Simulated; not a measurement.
# Cl8Pa2, r2SCAN: a self-consistent calculation at fixed positions

Program: an electronic-structure code (development build), plane waves with its own PAW datasets. The cell is a known structure type with other elements put in, at an estimated volume, with no exact symmetry. It was generated, and needn't be a real material.

## Input

Lengths are in Å, energies in eV and positions fractional. Keys for the starting density, mixing and convergence are left out.

```yaml
crystal:
  lattice:
    - [-4.27111005, 4.26681537, 3.91239207]
    - [4.09622071, -4.22156687, 3.66826695]
    - [4.35503381, 4.30548962, -3.86221338]
  atoms:
    - { symbol: Cl, position: [0.346386, 0.814718, 0.543842] }
    - { symbol: Cl, position: [0.776375, 0.722458, 0.436014] }
    - { symbol: Cl, position: [0.790761, 0.835592, 0.98181] }
    - { symbol: Cl, position: [0.809381, 0.359755, 0.069004] }
    - { symbol: Cl, position: [0.641391, 0.19959, 0.456662] }
    - { symbol: Cl, position: [0.190404, 0.671364, 0.954805] }
    - { symbol: Cl, position: [0.27478, 0.199773, 0.077715] }
    - { symbol: Cl, position: [0.212498, 0.268098, 0.589774] }
    - { symbol: Pa, position: [0.096635, 0.850956, 0.245849] }
    - { symbol: Pa, position: [0.858396, 0.103766, 0.746799] }
kpoints:
  mp_grid: { grid: [3, 3, 3], shift: [0.5, 0.5, 0.5] }
magnetization:
  spin_polarized: false
scf:
  occupations: { method: fermi_dirac }
  lower_state_search: "off"
hamiltonian:
  pseudopotentials: { kind: paw }
  xc: r2scan
basis:
  ecutwfc: 500
```

## Result

- Free energy: -36003.6555 eV per cell, -3600.3655 eV per atom (its zero depends on the PAW datasets)
- Energy extrapolated to zero smearing: -36003.4163 eV per cell
- Valence electrons: 82
- k-points at the start of the run: 14
- Spin: not polarised

Electrons near each atom are the smooth valence density's integral over a sphere (radii in Å: Cl 1.28, Pa 1.40). The spheres may overlap, only waves up to 11 Å⁻¹ are summed, and the values aren't ionic charges.

| Atom | Electrons |
|---|---|
| Cl 1 | 6.32 |
| Cl 2 | 6.27 |
| Cl 3 | 6.39 |
| Cl 4 | 6.29 |
| Cl 5 | 6.25 |
| Cl 6 | 6.28 |
| Cl 7 | 6.22 |
| Cl 8 | 6.22 |
| Pa 9 | 9.73 |
| Pa 10 | 9.56 |

Long-wave Fourier components of the smooth valence density, as its integral over the cell times exp(-iG·r), in electrons:

| h k l | d, Å | Re | Im |
|---|---|---|---|
| 0 0 1 | 6.076 | 0.33 | -2.13 |
| 1 -1 0 | 5.955 | -0.19 | -3.13 |
| 1 0 -1 | 5.772 | 13.7 | 0.65 |
| 1 0 0 | 5.711 | 13.6 | 1.45 |
| 0 1 -1 | 5.641 | -12.8 | -1.23 |
| 0 1 0 | 5.513 | 13.3 | 1.54 |
| 1 -1 1 | 4.285 | -18.4 | -1.39 |
| 1 -1 -1 | 4.222 | 19.2 | -0.73 |
| 1 1 -1 | 3.787 | 1.47 | 1.64 |
| 1 0 -2 | 3.460 | 0.60 | 1.14 |
| 0 1 -2 | 3.448 | 4.28 | 2.35 |
| 2 -1 0 | 3.434 | -0.47 | 0.46 |
| 2 -1 -1 | 3.430 | -2.05 | -0.19 |
| 1 0 1 | 3.420 | 4.78 | -0.89 |

This state isn't known to be the ground state.
